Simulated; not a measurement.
# Si2Mo2Y2, a composed functional: a self-consistent calculation at fixed positions

Program: an electronic-structure code (development build), plane waves with its own PAW datasets. The cell is a known structure type with other elements put in, at an estimated volume. It was generated, and needn't be a real material.

## Input

Lengths are in Å, energies in eV and positions fractional. Keys for the starting density, mixing and convergence are left out.

```yaml
crystal:
  lattice:
    - [-2.23639, 3.572019, 3.85125]
    - [4.47278, 0.0, 0.0]
    - [2.23639, 3.572019, -3.85125]
  atoms:
    - { symbol: Si, position: [0.656, 0.341, 0.974] }
    - { symbol: Si, position: [0.026, 0.341, 0.344] }
    - { symbol: Mo, position: [0.2275, 0.0057, 0.2161] }
    - { symbol: Mo, position: [0.7839, 0.0057, 0.7725] }
    - { symbol: "Y", position: [0.6371, 0.6371, 0.3629] }
    - { symbol: "Y", position: [0.2077, 0.7077, 0.7923] }
kpoints:
  mp_grid: { grid: [2, 3, 2], shift: [0, 0, 0] }
magnetization:
  spin_polarized: false
scf:
  occupations: { method: fermi_dirac }
hamiltonian:
  pseudopotentials: { kind: paw }
  xc:
    exchange: hjs_pbesol
    correlation: pbesol
    exx: { coeff: 0.251, omega: 0.167 }
basis:
  ecutwfc: 420
```

## Result

The hybrid ran on the mesh above. Its free energy and density were then corrected to a 4×5×4 mesh, by adding the change that a PBEsol run showed between the two meshes.

- Free energy: -18708.5327 eV per cell, -3118.0888 eV per atom (its zero depends on the PAW datasets)
- Valence electrons: 58
- k-points at the start of the run: 6
- Spin: not polarised

Electrons near each atom are the smooth valence density's integral over a sphere (radii in Å: Si 1.40, Mo 1.40, Y 1.40). The spheres may overlap, only waves up to 11 Å⁻¹ are summed, and the values aren't ionic charges.

| Atom | Electrons |
|---|---|
| Si 1 | 3.44 |
| Si 2 | 3.44 |
| Mo 3 | 12.61 |
| Mo 4 | 12.61 |
| Y 5 | 8.89 |
| Y 6 | 8.87 |

Long-wave Fourier components of the smooth valence density, as its integral over the cell times exp(-iG·r), in electrons:

| h k l | d, Å | Re | Im |
|---|---|---|---|
| 0 0 1 | 5.238 | 1.90 | 0.07 |
| 1 0 0 | 5.238 | 1.90 | -0.07 |
| 0 1 0 | 3.868 | 11.1 | 7.74 |
| 1 -1 -1 | 3.868 | 11.1 | 7.74 |
| 1 0 -1 | 3.851 | 10.9 | -7.98 |
| 0 1 1 | 3.791 | 1.92 | 0.00 |
| 1 -1 0 | 3.791 | 1.92 | 0.00 |
| 1 0 1 | 3.572 | -6.71 | 0.00 |
| 0 1 -1 | 2.702 | 5.85 | -2.92 |
| 1 1 0 | 2.702 | 5.85 | -2.92 |
| 1 -1 -2 | 2.702 | 5.85 | -2.92 |
| 2 -1 -1 | 2.702 | 5.85 | -2.92 |
| 0 1 2 | 2.624 | -15.8 | -8.79 |
| 1 1 1 | 2.624 | -15.8 | 8.79 |

This state isn't known to be the ground state.
